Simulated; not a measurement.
# Zn2GaCrS4, PBE +U: a self-consistent calculation at fixed positions

Program: an electronic-structure code (development build), plane waves with its own PAW datasets. The cell is a known structure type with other elements put in, at an estimated volume. It was generated, and needn't be a real material.

## Input

Lengths are in Å, energies in eV and positions fractional. Keys for the starting density, mixing and convergence are left out.

```yaml
crystal:
  lattice:
    - [0.0, 5.415514, 0.0]
    - [5.415514, 0.0, 0.0]
    - [2.707757, 2.707757, -5.345883]
  atoms:
    - { symbol: Zn, position: [0.75, 0.25, 0.5] }
    - { symbol: Zn, position: [0.25, 0.75, 0.5] }
    - { symbol: Ga, position: [0.0, 0.0, 0.0] }
    - { symbol: Cr, position: [0.5, 0.5, 0.0] }
    - { symbol: S, position: [0.62745, 0.62745, 0.25288] }
    - { symbol: S, position: [0.37255, 0.88033, 0.74712] }
    - { symbol: S, position: [0.11967, 0.11967, 0.25288] }
    - { symbol: S, position: [0.88033, 0.37255, 0.74712] }
kpoints:
  mp_grid: { grid: [4, 4, 4], shift: [0.0, 0.0, 0.5] }
magnetization:
  spin_polarized: true
scf:
  occupations: { method: fermi_dirac }
hamiltonian:
  pseudopotentials: { kind: paw }
  xc: pbe
  hubbard:
    projectors: all-electron-ortho-atomic
    sites: [{ species: Cr, l: d, u_eff: 4.65 }]
    double_counting: amf
basis:
  ecutwfc: 420
```

## Result

- Free energy: -17414.0580 eV per cell, -2176.7572 eV per atom (its zero depends on the PAW datasets)
- Energy extrapolated to zero smearing: -17414.0574 eV per cell
- Valence electrons: 75
- k-points at the start of the run: 32 (the crystal's symmetry wasn't imposed)
- Spin: collinear
- Total spin moment of the cell: about -1.0 μB

Electrons near each atom are the smooth valence density's integral over a sphere (radii in Å: Zn 1.40, Ga 1.40, Cr 1.40, S 1.32). The spheres may overlap, only waves up to 11 Å⁻¹ are summed, and the values aren't ionic charges. The spin moments are the program's own, from other spheres that don't overlap.

| Atom | Electrons | Spin moment, μB |
|---|---|---|
| Zn 1 | 11.50 | 0.00 |
| Zn 2 | 11.50 | -0.01 |
| Ga 3 | 12.26 | -0.01 |
| Cr 4 | 13.40 | -0.65 |
| S 5 | 5.50 | -0.01 |
| S 6 | 5.50 | -0.02 |
| S 7 | 5.50 | -0.01 |
| S 8 | 5.50 | 0.00 |

Eigenvalues of the Hubbard occupation matrices (spin up; spin down):

- Cr 4 3d: 0.07 0.07 0.08 0.95 0.97; 0.04 0.04 0.93 0.94 0.95

Long-wave Fourier components of the smooth valence density, as its integral over the cell times exp(-iG·r), in electrons:

| h k l | d, Å | Re | Im |
|---|---|---|---|
| 0 0 1 | 5.346 | 2.11 | 0.01 |
| 0 1 0 | 4.831 | -0.55 | 0.02 |
| 0 1 1 | 4.831 | -0.55 | 0.01 |
| 1 0 0 | 4.831 | -0.54 | 0.01 |
| 1 0 1 | 4.831 | -0.55 | 0.00 |
| 1 1 1 | 3.829 | 2.07 | -0.01 |
| 1 -1 0 | 3.829 | 2.09 | 0.01 |
| 1 1 0 | 3.113 | 36.0 | -11.3 |
| 1 1 2 | 3.113 | 36.0 | 11.3 |
| 1 -1 1 | 3.113 | 36.0 | -11.3 |
| 1 -1 -1 | 3.113 | 36.0 | 11.3 |
| 0 1 2 | 2.977 | -0.68 | -0.01 |
| 0 1 -1 | 2.977 | -0.67 | 0.01 |
| 1 0 2 | 2.977 | -0.69 | 0.00 |

This state isn't known to be the ground state.
